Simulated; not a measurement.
# CrInSr2O6, PBE: a self-consistent calculation at fixed positions

Program: an electronic-structure code (development build), plane waves with its own PAW datasets. The cell is a known structure type with other elements put in, at an estimated volume. It was generated, and needn't be a real material.

## Input

Lengths are in Å, energies in eV and positions fractional. Keys for the starting density, mixing and convergence are left out.

```yaml
crystal:
  lattice:
    - [0.0, 4.06157746, 4.06157746]
    - [4.06157746, 0.0, 4.06157746]
    - [4.06157746, 4.06157746, 0.0]
  symmetry: { detect: false, time_reversal: true }
  atoms:
    - { symbol: Cr, position: [0.0, 0.0, 0.0], spin: 1.0 }
    - { symbol: In, position: [0.5, 0.5, 0.5] }
    - { symbol: Sr, position: [0.25, 0.25, 0.25] }
    - { symbol: Sr, position: [0.75, 0.75, 0.75] }
    - { symbol: O, position: [0.765906538, 0.234093462, 0.234093462] }
    - { symbol: O, position: [0.234093462, 0.765906538, 0.765906538] }
    - { symbol: O, position: [0.234093462, 0.765906538, 0.234093462] }
    - { symbol: O, position: [0.765906538, 0.234093462, 0.765906538] }
    - { symbol: O, position: [0.234093462, 0.234093462, 0.765906538] }
    - { symbol: O, position: [0.765906538, 0.765906538, 0.234093462] }
kpoints:
  mp_grid: { grid: [4, 4, 4], shift: [0.0, 0.0, 0.0] }
magnetization:
  spin_polarized: true
scf:
  occupations: { method: gaussian, width: 0.0114 }
hamiltonian:
  pseudopotentials: { kind: paw }
  xc: pbe
basis:
  ecutwfc: 420
```

## Result

- Free energy: -19475.1438 eV per cell, -1947.5144 eV per atom (its zero depends on the PAW datasets)
- Energy extrapolated to zero smearing: -19475.1436 eV per cell
- Valence electrons: 83
- k-points at the start of the run: 36
- Spin: collinear
- Total spin moment of the cell: about 1.0 μB

Electrons near each atom are the smooth valence density's integral over a sphere (radii in Å: Cr 1.40, In 1.40, Sr 1.40, O 0.95). The spheres may overlap, only waves up to 11 Å⁻¹ are summed, and the values aren't ionic charges. The spin moments are the program's own, from other spheres that don't overlap.

| Atom | Electrons | Spin moment, μB |
|---|---|---|
| Cr 1 | 14.68 | 0.95 |
| In 2 | 11.68 | 0.00 |
| Sr 3 | 7.98 | 0.00 |
| Sr 4 | 7.98 | 0.00 |
| O 5 | 5.66 | -0.03 |
| O 6 | 5.66 | -0.03 |
| O 7 | 5.66 | -0.03 |
| O 8 | 5.66 | -0.03 |
| O 9 | 5.66 | -0.03 |
| O 10 | 5.66 | -0.03 |

Long-wave Fourier components of the smooth valence density, as its integral over the cell times exp(-iG·r), in electrons:

| h k l | d, Å | Re | Im |
|---|---|---|---|
| 0 0 1 | 4.690 | 4.69 | 0.00 |
| 0 1 0 | 4.690 | 4.69 | 0.00 |
| 1 0 0 | 4.690 | 4.69 | 0.00 |
| 1 1 1 | 4.690 | 4.69 | 0.00 |
| 0 1 1 | 4.062 | 18.2 | 0.00 |
| 1 0 1 | 4.062 | 18.2 | 0.00 |
| 1 1 0 | 4.062 | 18.2 | 0.00 |
| 1 2 1 | 2.872 | 16.4 | 0.00 |
| 2 1 1 | 2.872 | 16.4 | 0.00 |
| 0 1 -1 | 2.872 | 16.4 | 0.00 |
| 1 0 -1 | 2.872 | 16.4 | 0.00 |
| 1 1 2 | 2.872 | 16.4 | 0.00 |
| 1 -1 0 | 2.872 | 16.4 | 0.00 |
| 0 1 2 | 2.449 | 0.90 | 0.00 |

This state isn't known to be the ground state.
